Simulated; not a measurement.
# Ag2Al2S4, r2SCAN: a self-consistent calculation at fixed positions

Program: an electronic-structure code (development build), plane waves with its own PAW datasets. The cell is a slab in vacuum. It was generated, and needn't be a real material.

## Input

Lengths are in Å, energies in eV and positions fractional. Keys for the starting density, mixing and convergence are left out.

```yaml
crystal:
  lattice:
    - [10.795601, 0.0, 0.0]
    - [1.510985, 5.41567, 0.0]
    - [0.0, 0.0, 19.52130026]
  atoms:
    - { symbol: Ag, position: [0.568526, 0.196521, 0.5445821] }
    - { symbol: Ag, position: [0.21053, 0.349106, 0.51200402] }
    - { symbol: Al, position: [0.852772, 0.565042, 0.47037882] }
    - { symbol: Al, position: [0.441908, 0.799576, 0.43542182] }
    - { symbol: S, position: [0.660216, 0.494477, 0.44717842] }
    - { symbol: S, position: [0.983508, 0.246865, 0.49669284] }
    - { symbol: S, position: [0.40712, 0.995342, 0.51865383] }
    - { symbol: S, position: [0.828638, 0.791272, 0.56457819] }
kpoints:
  mp_grid: { grid: [2, 4, 1], shift: [0.0, 0.0, 0.0] }
magnetization:
  spin_polarized: false
scf:
  occupations: { method: fermi_dirac }
  lower_state_search: "off"
hamiltonian:
  pseudopotentials: { kind: paw }
  xc: r2scan
efield:
  axis: 3
  dipole_correction: true
  amplitude: 0.201
basis:
  ecutwfc: 500
```

## Result

- Free energy: -19908.9337 eV per cell, -2488.6167 eV per atom (its zero depends on the PAW datasets)
- Energy extrapolated to zero smearing: -19908.8036 eV per cell
- Valence electrons: 68
- k-points at the start of the run: 6
- Spin: not polarised

Electrons near each atom are the smooth valence density's integral over a sphere (radii in Å: Ag 1.40, Al 1.40, S 1.32). The spheres may overlap, only waves up to 11 Å⁻¹ are summed, and the values aren't ionic charges.

| Atom | Electrons |
|---|---|
| Ag 1 | 17.86 |
| Ag 2 | 17.85 |
| Al 3 | 2.54 |
| Al 4 | 2.25 |
| S 5 | 5.27 |
| S 6 | 5.31 |
| S 7 | 5.55 |
| S 8 | 5.11 |

Long-wave Fourier components of the smooth valence density, as its integral over the cell times exp(-iG·r), in electrons:

| h k l | d, Å | Re | Im |
|---|---|---|---|
| 0 0 1 | 19.521 | -65.0 | 5.91 |
| 1 0 0 | 10.399 | -12.2 | -1.55 |
| 0 0 2 | 9.761 | 56.7 | -11.3 |
| 1 0 1 | 9.178 | 10.5 | 0.37 |
| 1 0 -1 | 9.178 | 12.1 | 4.61 |
| 1 0 2 | 7.117 | -7.61 | -0.65 |
| 1 0 -2 | 7.117 | -10.1 | -9.40 |
| 0 0 3 | 6.507 | -45.1 | 15.6 |
| 1 0 3 | 5.516 | 4.28 | 1.71 |
| 1 0 -3 | 5.516 | 6.48 | 15.1 |
| 1 1 0 | 5.439 | -19.2 | 11.6 |
| 0 1 0 | 5.416 | -3.79 | -27.0 |
| 1 1 1 | 5.240 | 10.8 | -14.4 |
| 1 1 -1 | 5.240 | 26.8 | -7.81 |

This state isn't known to be the ground state.
